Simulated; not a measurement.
# Sb4Pr2Fe2, r2SCAN +U: a self-consistent calculation at fixed positions

Program: an electronic-structure code (development build), plane waves with its own PAW datasets. The cell is a known structure type with other elements put in, at an estimated volume. It was generated, and needn't be a real material.

## Input

Lengths are in Å, energies in eV and positions fractional. Keys for the starting density, mixing and convergence are left out.

```yaml
crystal:
  lattice:
    - [4.46564707, 0.0, 0.0]
    - [0.0, 4.46564707, 0.0]
    - [0.0, 0.0, 9.79571051]
  atoms:
    - { symbol: Sb, position: [0.75, 0.25, 0.5] }
    - { symbol: Sb, position: [0.25, 0.75, 0.5] }
    - { symbol: Sb, position: [0.25, 0.25, 0.6564] }
    - { symbol: Sb, position: [0.75, 0.75, 0.3436] }
    - { symbol: Pr, position: [0.25, 0.25, 0.2622], spin: 2.0 }
    - { symbol: Pr, position: [0.75, 0.75, 0.7378], spin: -2.0 }
    - { symbol: Fe, position: [0.75, 0.25, 0.0], spin: 4.0 }
    - { symbol: Fe, position: [0.25, 0.75, 0.0], spin: -4.0 }
kpoints:
  mp_grid: { grid: [4, 4, 2], shift: [0.5, 0.5, 0.0] }
magnetization:
  spin_polarized: true
scf:
  occupations: { method: fermi_dirac }
hamiltonian:
  pseudopotentials: { kind: paw }
  xc: r2scan
  hubbard:
    projectors: all-electron-ortho-atomic
    sites:
      - { species: Fe, l: d, u: 3.99, j: 0.49 }
      - { species: Pr, l: f, u: 6.96, j: 0.44 }
basis:
  ecutwfc: 500
```

## Result

- Free energy: -48856.5020 eV per cell, -6107.0627 eV per atom (its zero depends on the PAW datasets)
- Energy extrapolated to zero smearing: -48856.3865 eV per cell
- Valence electrons: 118
- k-points at the start of the run: 16 (the crystal's symmetry wasn't imposed)
- Spin: collinear
- Total spin moment of the cell: about 0.0 μB

Electrons near each atom are the smooth valence density's integral over a sphere (radii in Å: Sb 1.40, Pr 1.40, Fe 1.40). The spheres may overlap, only waves up to 11 Å⁻¹ are summed, and the values aren't ionic charges. The spin moments are the program's own, from other spheres that don't overlap.

| Atom | Electrons | Spin moment, μB |
|---|---|---|
| Sb 1 | 13.57 | 0.00 |
| Sb 2 | 13.57 | 0.00 |
| Sb 3 | 13.44 | 0.01 |
| Sb 4 | 13.44 | -0.01 |
| Pr 5 | 10.46 | 2.11 |
| Pr 6 | 10.46 | -2.11 |
| Fe 7 | 14.98 | 3.12 |
| Fe 8 | 14.98 | -3.12 |

Long-wave Fourier components of the smooth valence density, as its integral over the cell times exp(-iG·r), in electrons:

| h k l | d, Å | Re | Im |
|---|---|---|---|
| 0 0 1 | 9.796 | -14.8 | 0.00 |
| 0 0 2 | 4.898 | 24.6 | 0.00 |
| 0 1 1 | 4.063 | 2.61 | 0.00 |
| 0 1 -1 | 4.063 | -2.61 | 0.00 |
| 1 0 1 | 4.063 | 2.60 | 0.00 |
| 1 0 -1 | 4.063 | -2.60 | 0.00 |
| 0 1 2 | 3.300 | -15.5 | 0.01 |
| 0 1 -2 | 3.300 | 15.5 | -0.01 |
| 1 0 2 | 3.300 | -15.5 | 0.00 |
| 1 0 -2 | 3.300 | 15.5 | 0.00 |
| 0 0 3 | 3.265 | 26.6 | 0.00 |
| 1 1 0 | 3.158 | 11.6 | 0.00 |
| 1 -1 0 | 3.158 | -11.6 | 0.00 |
| 1 1 1 | 3.005 | 15.8 | 0.01 |

This state isn't known to be the ground state. An open f shell has many self-consistent states, and a run often ends in a higher one.
